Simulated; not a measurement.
# B2Y2Al, PBE: a self-consistent calculation at fixed positions

Program: an electronic-structure code (development build), plane waves with its own PAW datasets. The cell is a known structure type with other elements put in, then strained and with its atoms displaced. It was generated, and needn't be a real material.

## Input

Lengths are in Å, energies in eV and positions fractional. Keys for the starting density, mixing and convergence are left out.

```yaml
crystal:
  lattice:
    - [-0.005915, 0.003954, 3.763755]
    - [4.039028, -2.643731, 1.872746]
    - [4.071272, 2.683412, -1.885397]
  atoms:
    - { symbol: B, position: [0.80771, 0.70325, 0.261907] }
    - { symbol: B, position: [0.205983, 0.291252, 0.657051] }
    - { symbol: "Y", position: [0.469803, 0.708515, 0.64137] }
    - { symbol: "Y", position: [0.512647, 0.269131, 0.333176] }
    - { symbol: Al, position: [0.918709, 0.024673, 0.985388] }
kpoints:
  mp_grid: { grid: [6, 4, 4], shift: [0.5, 0.0, 0.0] }
magnetization:
  spin_polarized: false
scf:
  occupations: { method: gaussian, width: 0.0388 }
  lower_state_search: "off"
hamiltonian:
  pseudopotentials: { kind: paw }
  xc: pbe
basis:
  ecutwfc: 420
```

## Result

- Free energy: -8546.7365 eV per cell, -1709.3473 eV per atom (its zero depends on the PAW datasets)
- Energy extrapolated to zero smearing: -8546.7350 eV per cell
- Valence electrons: 31
- k-points at the start of the run: 48
- Spin: not polarised

Electrons near each atom are the smooth valence density's integral over a sphere (radii in Å: B 1.15, Y 1.40, Al 1.40). The spheres may overlap, only waves up to 11 Å⁻¹ are summed, and the values aren't ionic charges.

| Atom | Electrons |
|---|---|
| B 1 | 2.64 |
| B 2 | 2.71 |
| Y 3 | 9.07 |
| Y 4 | 9.15 |
| Al 5 | 2.29 |

Long-wave Fourier components of the smooth valence density, as its integral over the cell times exp(-iG·r), in electrons:

| h k l | d, Å | Re | Im |
|---|---|---|---|
| 0 0 1 | 4.475 | -8.49 | -0.95 |
| 0 1 0 | 4.435 | -2.56 | -0.50 |
| 0 1 1 | 4.055 | -4.67 | -0.47 |
| 1 0 -1 | 3.418 | 2.97 | 1.32 |
| 1 1 0 | 3.410 | 1.20 | 0.88 |
| 1 0 0 | 3.078 | -9.31 | -0.36 |
| 1 1 -1 | 3.072 | -9.05 | -0.53 |
| 0 1 -1 | 2.665 | 6.61 | 0.39 |
| 1 0 -2 | 2.458 | 4.54 | -0.76 |
| 1 1 1 | 2.455 | 5.55 | 1.14 |
| 1 -1 -1 | 2.448 | 6.85 | -0.68 |
| 1 2 0 | 2.439 | 7.31 | 1.34 |
| 0 1 2 | 2.421 | 7.09 | 1.49 |
| 0 2 1 | 2.401 | 6.20 | 1.33 |

This state isn't known to be the ground state.
